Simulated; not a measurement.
# BaGeAg2Se4, PBE with spin-orbit coupling: a self-consistent calculation at fixed positions

Program: an electronic-structure code (development build), plane waves with its own PAW datasets. The cell is a crystal's, with a point defect. It was generated, and needn't be a real material.

## Input

Lengths are in Å, energies in eV and positions fractional. Keys for the starting density, mixing and convergence are left out.

```yaml
crystal:
  lattice:
    - [-3.730431, 3.811654, 3.343517]
    - [3.689154, -3.961852, 3.478471]
    - [3.797957, 4.021142, -3.521392]
  atoms:
    - { symbol: Ba, position: [0.998633, 0.998664, 0.019028] }
    - { symbol: Ge, position: [0.462453, 0.965868, 0.468774] }
    - { symbol: Ag, position: [0.191198, 0.519744, 0.722879] }
    - { symbol: Ag, position: [0.808398, 0.518108, 0.299586] }
    - { symbol: Se, position: [0.537002, 0.388111, 0.528768] }
    - { symbol: Se, position: [0.845887, 0.017929, 0.474244] }
    - { symbol: Se, position: [0.457822, 0.006216, 0.872549] }
    - { symbol: Se, position: [0.131447, 0.618733, 0.13622] }
kpoints:
  mp_grid: { grid: [4, 4, 4], shift: [0.0, 0.5, 0.0] }
magnetization:
  noncollinear: true
  spin_orbit: true
scf:
  occupations: { method: fermi_dirac }
hamiltonian:
  pseudopotentials: { kind: paw_fr }
  xc: pbe
basis:
  ecutwfc: 420
```

## Result

- Free energy: -47316.8721 eV per cell, -5914.6090 eV per atom (its zero depends on the PAW datasets)
- Energy extrapolated to zero smearing: -47316.8695 eV per cell
- Valence electrons: 126
- k-points at the start of the run: 32
- Spin: spinor wavefunctions, with every site's spin moment under 0.01 μB

Electrons near each atom are the smooth valence density's integral over a sphere (radii in Å: Ba 1.40, Ge 1.40, Ag 1.40, Se 1.40). The spheres may overlap, only waves up to 11 Å⁻¹ are summed, and the values aren't ionic charges.

| Atom | Electrons |
|---|---|
| Ba 1 | 7.37 |
| Ge 2 | 13.33 |
| Ag 3 | 18.09 |
| Ag 4 | 18.04 |
| Se 5 | 15.06 |
| Se 6 | 15.14 |
| Se 7 | 15.05 |
| Se 8 | 15.36 |

Long-wave Fourier components of the smooth valence density, as the integral over the cell of the density times exp(-iG·r), in electrons:

| h k l | d, Å | Re | Im |
|---|---|---|---|
| 0 0 1 | 5.454 | -21.8 | -2.85 |
| 1 -1 0 | 5.367 | -29.7 | -3.72 |
| 0 1 -1 | 5.258 | -6.46 | 2.91 |
| 1 0 -1 | 5.069 | -7.74 | -4.22 |
| 1 0 0 | 5.030 | -2.99 | -1.90 |
| 0 1 0 | 5.012 | -7.32 | 4.76 |
| 1 -1 1 | 3.913 | -31.1 | -1.18 |
| 1 -1 -1 | 3.743 | 7.23 | 0.02 |
| 1 1 -1 | 3.408 | 4.16 | 1.28 |
| 0 1 -2 | 3.166 | 34.0 | -35.5 |
| 1 -2 1 | 3.118 | 35.4 | -30.9 |
| 1 0 -2 | 3.078 | -0.95 | 27.5 |
| 1 0 1 | 3.052 | 32.0 | -32.8 |
| 2 -1 0 | 3.033 | 24.5 | 39.1 |

This state isn't known to be the ground state.
